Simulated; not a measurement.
# O2LiCr, PBEsol: a self-consistent calculation at fixed positions

Program: an electronic-structure code (development build), plane waves with its own PAW datasets. The cell matches entry 1532839 of the Crystallography Open Database, at 0.976 times its volume per atom.

## Input

Lengths are in Å, energies in eV and positions fractional. Keys for the starting density, mixing and convergence are left out.

```yaml
crystal:
  lattice:
    - [2.877939, 0.0, 0.0]
    - [-1.43897, 2.492369, 0.0]
    - [0.0, -1.661576, 4.772132]
  atoms:
    - { symbol: O, position: [0.2416, 0.4832, 0.7248] }
    - { symbol: O, position: [0.7584, 0.5168, 0.2752] }
    - { symbol: Li, position: [0.0, 0.0, 0.0] }
    - { symbol: Cr, position: [0.5, 0.0, 0.5] }
kpoints:
  mp_grid: { grid: [7, 8, 4], shift: [0.0, 0.0, 0.0] }
magnetization:
  spin_polarized: false
scf:
  occupations: { method: methfessel_paxton, width: 0.1288 }
  lower_state_search: "off"
hamiltonian:
  pseudopotentials: { kind: paw }
  xc: pbesol
basis:
  ecutwfc: 420
```

## Result

- Free energy: -4676.2064 eV per cell, -1169.0516 eV per atom (its zero depends on the PAW datasets)
- Energy extrapolated to zero smearing: -4676.2065 eV per cell
- Valence electrons: 29
- k-points at the start of the run: 114
- Spin: not polarised

Electrons near each atom are the smooth valence density's integral over a sphere (radii in Å: O 0.95, Li 1.40, Cr 1.40). The spheres may overlap, only waves up to 11 Å⁻¹ are summed, and the values aren't ionic charges.

| Atom | Electrons |
|---|---|
| O 1 | 5.73 |
| O 2 | 5.73 |
| Li 3 | 3.37 |
| Cr 4 | 14.40 |

Long-wave Fourier components of the smooth valence density, as its integral over the cell times exp(-iG·r), in electrons:

| h k l | d, Å | Re | Im |
|---|---|---|---|
| 0 0 1 | 4.772 | -10.9 | 0.00 |
| 0 1 -1 | 2.455 | -5.98 | 0.00 |
| 1 0 0 | 2.455 | -5.98 | 0.00 |
| 1 -1 0 | 2.455 | -5.98 | 0.00 |
| 0 0 2 | 2.386 | 2.40 | 0.00 |
| 0 1 0 | 2.354 | 2.12 | 0.00 |
| 1 0 -1 | 2.354 | 2.12 | 0.00 |
| 1 -1 1 | 2.354 | 2.12 | 0.00 |
| 0 1 -2 | 2.045 | 14.3 | 0.00 |
| 1 0 1 | 2.045 | 14.3 | 0.00 |
| 1 -1 -1 | 2.045 | 14.3 | 0.00 |
| 0 1 1 | 1.880 | -3.31 | 0.00 |
| 1 0 -2 | 1.880 | -3.31 | 0.00 |
| 1 -1 2 | 1.880 | -3.31 | 0.00 |

This state isn't known to be the ground state.
